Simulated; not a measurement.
# Ba2Ge2, r2SCANh: a self-consistent calculation at fixed positions

Program: an electronic-structure code (development build), plane waves with its own PAW datasets. The cell matches entry 2311050 of the Crystallography Open Database, at 0.997 times its volume per atom.

## Input

Lengths are in Å, energies in eV and positions fractional. Keys for the starting density, mixing and convergence are left out.

```yaml
crystal:
  lattice:
    - [5.05189, 0.0, 0.0]
    - [2.525945, -5.964967, 0.0]
    - [0.0, 0.0, -4.294656]
  atoms:
    - { symbol: Ba, position: [0.14, 0.72, 0.75] }
    - { symbol: Ba, position: [0.86, 0.28, 0.25] }
    - { symbol: Ge, position: [0.436, 0.128, 0.75] }
    - { symbol: Ge, position: [0.564, 0.872, 0.25] }
kpoints:
  mp_grid: { grid: [3, 2, 3], shift: [0, 0, 0] }
magnetization:
  spin_polarized: false
scf:
  occupations: { method: fermi_dirac }
hamiltonian:
  pseudopotentials: { kind: paw }
  xc: r2scanh
basis:
  ecutwfc: 500
```

## Result

The hybrid ran on the mesh above. Its free energy and density were then corrected to a 4×3×4 mesh, by adding the change that an r2SCAN run showed between the two meshes.

- Free energy: -20536.9908 eV per cell, -5134.2477 eV per atom (its zero depends on the PAW datasets)
- Valence electrons: 48
- k-points at the start of the run: 8
- Spin: not polarised

Electrons near each atom are the smooth valence density's integral over a sphere (radii in Å: Ba 1.40, Ge 1.40). The spheres may overlap, only waves up to 11 Å⁻¹ are summed, and the values aren't ionic charges.

| Atom | Electrons |
|---|---|
| Ba 1 | 7.35 |
| Ba 2 | 7.35 |
| Ge 3 | 12.94 |
| Ge 4 | 12.94 |

Long-wave Fourier components of the smooth valence density, as its integral over the cell times exp(-iG·r), in electrons:

| h k l | d, Å | Re | Im |
|---|---|---|---|
| 0 1 0 | 5.965 | 14.9 | 0.00 |
| 1 0 0 | 4.652 | -14.0 | 0.00 |
| 1 1 0 | 4.652 | -14.0 | 0.00 |
| 0 1 1 | 3.485 | 6.91 | 0.00 |
| 0 1 -1 | 3.485 | -6.91 | 0.00 |
| 1 0 1 | 3.156 | 13.7 | 0.00 |
| 1 0 -1 | 3.156 | -13.7 | 0.00 |
| 1 1 1 | 3.156 | -13.7 | 0.00 |
| 1 1 -1 | 3.156 | 13.7 | 0.00 |
| 1 2 0 | 3.125 | -13.4 | 0.00 |
| 1 -1 0 | 3.125 | -13.4 | 0.00 |
| 0 2 0 | 2.982 | -7.34 | 0.00 |
| 1 2 1 | 2.527 | -18.3 | 0.00 |
| 1 2 -1 | 2.527 | 18.3 | 0.00 |

This state isn't known to be the ground state.
